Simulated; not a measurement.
# La2O2I2, a composed functional: a self-consistent calculation at fixed positions

Program: an electronic-structure code (development build), plane waves with its own PAW datasets. The cell matches entry 9009171 of the Crystallography Open Database, at 1.046 times its volume per atom.

## Input

Lengths are in Å, energies in eV and positions fractional. Keys for the starting density, mixing and convergence are left out.

```yaml
crystal:
  lattice:
    - [4.206194, 0.0, 0.0]
    - [0.0, 4.206194, 0.0]
    - [0.0, 0.0, 9.262964]
  atoms:
    - { symbol: La, position: [0.0, 0.5, 0.135] }
    - { symbol: La, position: [0.5, 0.0, 0.865] }
    - { symbol: O, position: [0.0, 0.0, 0.0] }
    - { symbol: O, position: [0.5, 0.5, 0.0] }
    - { symbol: I, position: [0.0, 0.5, 0.66] }
    - { symbol: I, position: [0.5, 0.0, 0.34] }
kpoints:
  mp_grid: { grid: [4, 4, 2], shift: [0.0, 0.0, 0.5] }
magnetization:
  spin_polarized: false
scf:
  occupations: { method: fermi_dirac }
  lower_state_search: "off"
hamiltonian:
  pseudopotentials: { kind: paw }
  xc: { exchange: rpbe, correlation: vwn5 }
basis:
  ecutwfc: 420
```

## Result

- Free energy: -28983.9057 eV per cell, -4830.6510 eV per atom (its zero depends on the PAW datasets)
- Energy extrapolated to zero smearing: -28983.9057 eV per cell
- Valence electrons: 68
- k-points at the start of the run: 6
- Spin: not polarised

Electrons near each atom are the smooth valence density's integral over a sphere (radii in Å: La 1.40, O 0.95, I 1.40). The spheres may overlap, only waves up to 11 Å⁻¹ are summed, and the values aren't ionic charges.

| Atom | Electrons |
|---|---|
| La 1 | 8.19 |
| La 2 | 8.19 |
| O 3 | 5.71 |
| O 4 | 5.71 |
| I 5 | 15.20 |
| I 6 | 15.20 |

Long-wave Fourier components of the smooth valence density, as its integral over the cell times exp(-iG·r), in electrons:

| h k l | d, Å | Re | Im |
|---|---|---|---|
| 0 0 1 | 9.263 | 7.36 | 0.00 |
| 0 0 2 | 4.631 | -2.09 | 0.00 |
| 0 1 1 | 3.830 | 0.00 | -12.2 |
| 0 1 -1 | 3.830 | 0.00 | 12.2 |
| 1 0 1 | 3.830 | 0.00 | 12.2 |
| 1 0 -1 | 3.830 | 0.00 | -12.2 |
| 0 1 2 | 3.114 | 0.00 | 27.6 |
| 0 1 -2 | 3.114 | 0.00 | -27.6 |
| 1 0 2 | 3.114 | 0.00 | -27.6 |
| 1 0 -2 | 3.114 | 0.00 | 27.6 |
| 0 0 3 | 3.088 | 23.0 | 0.00 |
| 1 1 0 | 2.974 | -18.9 | 0.00 |
| 1 -1 0 | 2.974 | -18.9 | 0.00 |
| 1 1 1 | 2.832 | 14.3 | 0.00 |

This state isn't known to be the ground state.
